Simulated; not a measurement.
# Mo4Al4B4, a composed functional: a self-consistent calculation at fixed positions

Program: an electronic-structure code (development build), plane waves with its own PAW datasets. The cell is a slab in vacuum. It was generated, and needn't be a real material.

## Input

Lengths are in Å, energies in eV and positions fractional. Keys for the starting density, mixing and convergence are left out.

```yaml
crystal:
  lattice:
    - [7.613, 0.0, 0.0]
    - [-0.032455, 3.00161, 0.0]
    - [0.0, 0.0, 22.63426345]
  atoms:
    - { symbol: Mo, position: [0.269695, 0.728456, 0.48778661] }
    - { symbol: Mo, position: [0.362013, 0.668892, 0.62446315] }
    - { symbol: Mo, position: [0.830802, 0.246734, 0.37553685] }
    - { symbol: Mo, position: [0.925691, 0.233593, 0.50879815] }
    - { symbol: Al, position: [0.674364, 0.740283, 0.45681161] }
    - { symbol: Al, position: [0.768248, 0.705789, 0.59481201] }
    - { symbol: Al, position: [0.421511, 0.210171, 0.40741879] }
    - { symbol: Al, position: [0.518753, 0.194057, 0.54119679] }
    - { symbol: B, position: [0.112041, 0.223918, 0.42946578] }
    - { symbol: B, position: [0.204785, 0.194496, 0.5622097] }
    - { symbol: B, position: [0.981914, 0.715575, 0.43713759] }
    - { symbol: B, position: [0.081862, 0.682061, 0.57178563] }
kpoints:
  mp_grid: { grid: [3, 6, 1], shift: [0.0, 0.5, 0.0] }
magnetization:
  spin_polarized: false
scf:
  occupations: { method: fermi_dirac }
  lower_state_search: "off"
hamiltonian:
  pseudopotentials: { kind: paw }
  xc: { exchange: { rpbe: 0.83, pbe: 0.17 }, correlation: lyp }
efield:
  axis: 3
  dipole_correction: true
basis:
  ecutwfc: 420
```

## Result

- Free energy: -22623.1699 eV per cell, -1885.2642 eV per atom (its zero depends on the PAW datasets)
- Energy extrapolated to zero smearing: -22623.0208 eV per cell
- Valence electrons: 80
- k-points at the start of the run: 9
- Spin: not polarised

Electrons near each atom are the smooth valence density's integral over a sphere (radii in Å: Mo 1.40, Al 1.40, B 1.15). The spheres may overlap, only waves up to 11 Å⁻¹ are summed, and the values aren't ionic charges.

| Atom | Electrons |
|---|---|
| Mo 1 | 13.01 |
| Mo 2 | 12.51 |
| Mo 3 | 12.55 |
| Mo 4 | 13.01 |
| Al 5 | 2.48 |
| Al 6 | 2.05 |
| Al 7 | 2.14 |
| Al 8 | 2.44 |
| B 9 | 3.09 |
| B 10 | 3.23 |
| B 11 | 3.27 |
| B 12 | 3.06 |

Long-wave Fourier components of the smooth valence density, as the integral over the cell of the density times exp(-iG·r), in electrons:

| h k l | d, Å | Re | Im |
|---|---|---|---|
| 0 0 1 | 22.634 | -68.5 | -0.29 |
| 0 0 2 | 11.317 | 40.9 | 0.59 |
| 1 0 0 | 7.613 | 10.2 | -7.14 |
| 0 0 3 | 7.545 | -12.8 | -0.89 |
| 1 0 1 | 7.215 | 2.13 | -1.49 |
| 1 0 -1 | 7.215 | -23.1 | 16.1 |
| 1 0 2 | 6.316 | -6.15 | 4.35 |
| 1 0 -2 | 6.316 | 27.7 | -19.5 |
| 0 0 4 | 5.659 | -2.66 | 1.13 |
| 1 0 3 | 5.359 | 0.17 | -0.33 |
| 1 0 -3 | 5.359 | -20.8 | 14.7 |
| 1 0 4 | 4.541 | 10.8 | -7.12 |
| 1 0 -4 | 4.541 | 6.28 | -4.68 |
| 0 0 5 | 4.527 | 1.96 | -1.26 |

This state isn't known to be the ground state.
